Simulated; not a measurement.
# La4Ru2, r2SCAN: a self-consistent calculation at fixed positions

Program: an electronic-structure code (development build), plane waves with its own PAW datasets. The cell is a known structure type with other elements put in, then strained and with its atoms displaced. It was generated, and needn't be a real material.

## Input

Lengths are in Å, energies in eV and positions fractional. Keys for the starting density, mixing and convergence are left out.

```yaml
crystal:
  lattice:
    - [-0.14686, 0.003308, 6.219477]
    - [3.812122, -3.93552, 3.016947]
    - [3.920887, 3.897425, -3.198442]
  atoms:
    - { symbol: La, position: [0.675764, 0.451465, 0.833428] }
    - { symbol: La, position: [0.2025, 0.140747, 0.506916] }
    - { symbol: La, position: [0.443613, 0.417034, 0.223565] }
    - { symbol: La, position: [0.825499, 0.78953, 0.48939] }
    - { symbol: Ru, position: [0.184496, 0.995954, 0.963729] }
    - { symbol: Ru, position: [0.692704, 0.053401, 0.956551] }
kpoints:
  mp_grid: { grid: [4, 3, 4], shift: [0.5, 0.0, 0.5] }
magnetization:
  spin_polarized: false
scf:
  occupations: { method: cold, width: 0.0408 }
  lower_state_search: "off"
hamiltonian:
  pseudopotentials: { kind: paw }
  xc: r2scan
basis:
  ecutwfc: 500
```

## Result

- Free energy: -36839.4862 eV per cell, -6139.9144 eV per atom (its zero depends on the PAW datasets)
- Energy extrapolated to zero smearing: -36839.4853 eV per cell
- Valence electrons: 76
- k-points at the start of the run: 24
- Spin: not polarised

Electrons near each atom are the smooth valence density's integral over a sphere (radii in Å: La 1.40, Ru 1.40). The spheres may overlap, only waves up to 11 Å⁻¹ are summed, and the values aren't ionic charges.

| Atom | Electrons |
|---|---|
| La 1 | 8.31 |
| La 2 | 8.26 |
| La 3 | 8.28 |
| La 4 | 8.20 |
| Ru 5 | 14.90 |
| Ru 6 | 15.10 |

Long-wave Fourier components of the smooth valence density, as its integral over the cell times exp(-iG·r), in electrons:

| h k l | d, Å | Re | Im |
|---|---|---|---|
| 0 1 0 | 5.529 | 19.5 | -9.06 |
| 0 0 1 | 5.475 | 16.3 | 5.76 |
| 1 0 -1 | 4.958 | 0.42 | -0.24 |
| 1 0 0 | 4.871 | -3.99 | 3.67 |
| 1 1 -1 | 4.867 | 8.14 | -0.51 |
| 1 1 0 | 4.735 | 5.48 | 0.37 |
| 0 1 -1 | 3.918 | 13.4 | -11.9 |
| 0 1 1 | 3.863 | 13.9 | 0.00 |
| 2 1 -1 | 3.107 | -2.25 | -7.92 |
| 1 -1 -1 | 3.092 | -12.4 | 3.11 |
| 1 -1 0 | 3.084 | 9.89 | -8.92 |
| 1 0 -2 | 3.072 | 13.5 | -0.70 |
| 1 1 -2 | 3.064 | -7.35 | -4.92 |
| 1 2 -1 | 3.027 | 18.8 | 3.89 |

This state isn't known to be the ground state.
